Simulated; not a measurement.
# YCs3Cl6, PBE: a self-consistent calculation at fixed positions

Program: an electronic-structure code (development build), plane waves with its own PAW datasets. The cell is a known structure type with other elements put in, at an estimated volume. It was generated, and needn't be a real material.

## Input

Lengths are in Å, energies in eV and positions fractional. Keys for the starting density, mixing and convergence are left out.

```yaml
crystal:
  lattice:
    - [0.0, 7.734541, 0.0]
    - [7.734541, 0.0, 0.0]
    - [3.867271, 3.867271, -5.489392]
  atoms:
    - { symbol: "Y", position: [0.0, 0.0, 0.0] }
    - { symbol: Cs, position: [0.5, 0.5, 0.0] }
    - { symbol: Cl, position: [0.0, 0.29, 0.0] }
    - { symbol: Cl, position: [0.29, 0.0, 0.0] }
    - { symbol: Cl, position: [0.0, 0.71, 0.0] }
    - { symbol: Cl, position: [0.71, 0.0, 0.0] }
    - { symbol: Cl, position: [0.21, 0.21, 0.58] }
    - { symbol: Cl, position: [0.79, 0.79, 0.42] }
    - { symbol: Cs, position: [0.75, 0.25, 0.5] }
    - { symbol: Cs, position: [0.25, 0.75, 0.5] }
kpoints:
  mp_grid: { grid: [3, 3, 4], shift: [0.0, 0.0, 0.0] }
magnetization:
  spin_polarized: false
scf:
  occupations: { method: fermi_dirac }
  lower_state_search: "off"
hamiltonian:
  pseudopotentials: { kind: paw }
  xc: pbe
basis:
  ecutwfc: 420
```

## Result

- Free energy: -27353.0721 eV per cell, -2735.3072 eV per atom (its zero depends on the PAW datasets)
- Energy extrapolated to zero smearing: -27353.0721 eV per cell
- Valence electrons: 80
- k-points at the start of the run: 14
- Spin: not polarised

Electrons near each atom are the smooth valence density's integral over a sphere (radii in Å: Y 1.40, Cs 1.40, Cl 1.28). The spheres may overlap, only waves up to 11 Å⁻¹ are summed, and the values aren't ionic charges.

| Atom | Electrons |
|---|---|
| Y 1 | 10.07 |
| Cs 2 | 6.69 |
| Cl 3 | 6.43 |
| Cl 4 | 6.43 |
| Cl 5 | 6.43 |
| Cl 6 | 6.43 |
| Cl 7 | 6.37 |
| Cl 8 | 6.37 |
| Cs 9 | 6.71 |
| Cs 10 | 6.71 |

Long-wave Fourier components of the smooth valence density, as its integral over the cell times exp(-iG·r), in electrons:

| h k l | d, Å | Re | Im |
|---|---|---|---|
| 0 1 1 | 6.323 | 14.5 | 0.00 |
| 0 1 0 | 6.323 | 14.5 | 0.00 |
| 1 0 0 | 6.323 | 14.5 | 0.00 |
| 1 0 1 | 6.323 | 14.5 | 0.00 |
| 0 0 1 | 5.489 | 15.4 | 0.00 |
| 1 1 1 | 5.469 | 7.99 | 0.00 |
| 1 -1 0 | 5.469 | 7.99 | 0.00 |
| 1 -1 -1 | 3.874 | 7.22 | 0.00 |
| 1 1 0 | 3.874 | 7.22 | 0.00 |
| 1 1 2 | 3.874 | 7.22 | 0.00 |
| 1 -1 1 | 3.874 | 7.22 | 0.00 |
| 0 2 1 | 3.867 | 31.0 | 0.00 |
| 2 0 1 | 3.867 | 31.0 | 0.00 |
| 0 1 2 | 3.308 | 2.91 | 0.00 |

This state isn't known to be the ground state.
